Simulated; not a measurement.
# Os4S8, a composed functional: a self-consistent calculation at fixed positions

Program: an electronic-structure code (development build), plane waves with its own PAW datasets. The cell is strained, with displaced atoms. It was generated, and needn't be a real material.

## Input

Lengths are in Å, energies in eV and positions fractional. Keys for the starting density, mixing and convergence are left out.

```yaml
crystal:
  lattice:
    - [5.695319, -0.027623, 0.015864]
    - [-0.027623, 6.026622, -0.033744]
    - [0.015864, -0.033744, 5.695139]
  atoms:
    - { symbol: Os, position: [0.015768, 0.984156, 0.002554] }
    - { symbol: Os, position: [0.514821, 0.993269, 0.523995] }
    - { symbol: Os, position: [0.584978, 0.545976, 0.996147] }
    - { symbol: Os, position: [0.041375, 0.495763, 0.525466] }
    - { symbol: S, position: [0.610309, 0.687348, 0.62379] }
    - { symbol: S, position: [0.906761, 0.393408, 0.11907] }
    - { symbol: S, position: [0.07393, 0.868695, 0.360018] }
    - { symbol: S, position: [0.440221, 0.097674, 0.857082] }
    - { symbol: S, position: [0.377679, 0.426297, 0.406544] }
    - { symbol: S, position: [0.112841, 0.627569, 0.881347] }
    - { symbol: S, position: [0.897069, 0.154825, 0.618021] }
    - { symbol: S, position: [0.613057, 0.878367, 0.114695] }
kpoints:
  mp_grid: { grid: [3, 3, 3], shift: [0.0, 0.5, 0.0] }
magnetization:
  spin_polarized: false
scf:
  occupations: { method: fermi_dirac, width: 0.0185 }
  lower_state_search: "off"
hamiltonian:
  pseudopotentials: { kind: paw }
  xc: { exchange: { rpw86: 0.29, rpbe: 0.71 }, correlation: pbe }
basis:
  ecutwfc: 420
```

## Result

- Free energy: -52928.7148 eV per cell, -4410.7262 eV per atom (its zero depends on the PAW datasets)
- Energy extrapolated to zero smearing: -52928.7123 eV per cell
- Valence electrons: 112
- k-points at the start of the run: 14
- Spin: not polarised

Electrons near each atom are the smooth valence density's integral over a sphere (radii in Å: Os 1.40, S 1.32). The spheres may overlap, only waves up to 11 Å⁻¹ are summed, and the values aren't ionic charges.

| Atom | Electrons |
|---|---|
| Os 1 | 15.01 |
| Os 2 | 15.53 |
| Os 3 | 15.22 |
| Os 4 | 15.39 |
| S 5 | 6.01 |
| S 6 | 5.64 |
| S 7 | 5.56 |
| S 8 | 5.85 |
| S 9 | 5.67 |
| S 10 | 5.69 |
| S 11 | 5.54 |
| S 12 | 5.86 |

Long-wave Fourier components of the smooth valence density, as the integral over the cell of the density times exp(-iG·r), in electrons:

| h k l | d, Å | Re | Im |
|---|---|---|---|
| 0 1 0 | 6.026 | 0.63 | 8.41 |
| 1 0 0 | 5.695 | 1.92 | 4.60 |
| 0 0 1 | 5.695 | -0.03 | 5.13 |
| 0 1 -1 | 4.163 | 0.14 | 4.05 |
| 1 -1 0 | 4.159 | -2.07 | 3.42 |
| 1 1 0 | 4.120 | -5.02 | -4.33 |
| 0 1 1 | 4.115 | 1.74 | 5.32 |
| 1 0 1 | 4.038 | 1.91 | 4.66 |
| 1 0 -1 | 4.016 | 1.98 | 9.69 |
| 1 -1 1 | 3.378 | 27.7 | -14.9 |
| 1 1 -1 | 3.344 | 27.3 | -5.63 |
| 1 -1 -1 | 3.340 | 29.7 | -5.52 |
| 1 1 1 | 3.332 | 27.4 | -14.4 |
| 0 2 0 | 3.013 | 34.9 | -1.38 |

This state isn't known to be the ground state.
